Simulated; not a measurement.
# Mg2H4, r2SCAN: a self-consistent calculation at fixed positions

Program: an electronic-structure code (development build), plane waves with its own PAW datasets. The cell is strained, with displaced atoms. It was generated, and needn't be a real material.

## Input

Lengths are in Å, energies in eV and positions fractional. Keys for the starting density, mixing and convergence are left out.

```yaml
crystal:
  lattice:
    - [4.415359, -0.001754, 0.011089]
    - [-0.001754, 4.409799, -0.000598]
    - [0.007342, -0.000396, 2.920978]
  atoms:
    - { symbol: Mg, position: [0.99986, 0.008805, 0.952875] }
    - { symbol: Mg, position: [0.509903, 0.524632, 0.536553] }
    - { symbol: H, position: [0.27327, 0.319332, 0.018875] }
    - { symbol: H, position: [0.18011, 0.798385, 0.490608] }
    - { symbol: H, position: [0.719552, 0.74346, 0.999882] }
    - { symbol: H, position: [0.843036, 0.186943, 0.536322] }
kpoints:
  mp_grid: { grid: [4, 4, 6], shift: [0.5, 0.5, 0.0] }
magnetization:
  spin_polarized: false
scf:
  occupations: { method: fermi_dirac }
  lower_state_search: "off"
hamiltonian:
  pseudopotentials: { kind: paw }
  xc: r2scan
basis:
  ecutwfc: 500
```

## Result

- Free energy: -3917.5607 eV per cell, -652.9268 eV per atom (its zero depends on the PAW datasets)
- Energy extrapolated to zero smearing: -3917.5607 eV per cell
- Valence electrons: 24
- k-points at the start of the run: 48
- Spin: not polarised

Electrons near each atom are the smooth valence density's integral over a sphere (radii in Å: Mg 1.40, H 0.66). The spheres may overlap, only waves up to 11 Å⁻¹ are summed, and the values aren't ionic charges.

| Atom | Electrons |
|---|---|
| Mg 1 | 9.42 |
| Mg 2 | 9.00 |
| H 3 | 0.71 |
| H 4 | 0.73 |
| H 5 | 0.74 |
| H 6 | 0.75 |

Long-wave Fourier components of the smooth valence density, as its integral over the cell times exp(-iG·r), in electrons:

| h k l | d, Å | Re | Im |
|---|---|---|---|
| 1 0 0 | 4.415 | 0.65 | 0.43 |
| 0 1 0 | 4.410 | 0.33 | 0.92 |
| 1 -1 0 | 3.121 | 14.9 | 1.58 |
| 1 1 0 | 3.119 | 14.3 | -1.71 |
| 0 0 1 | 2.921 | -0.11 | 3.72 |
| 1 0 1 | 2.442 | 11.1 | 0.20 |
| 0 1 -1 | 2.436 | 11.5 | -1.76 |
| 0 1 1 | 2.435 | 11.5 | -0.74 |
| 1 0 -1 | 2.430 | 11.8 | -0.81 |
| 2 0 0 | 2.208 | 10.5 | -0.67 |
| 0 2 0 | 2.205 | 10.0 | -2.25 |
| 1 -1 1 | 2.137 | 1.50 | 2.93 |
| 1 1 1 | 2.136 | -1.75 | 4.43 |
| 1 -1 -1 | 2.129 | 2.18 | -3.07 |

This state isn't known to be the ground state.
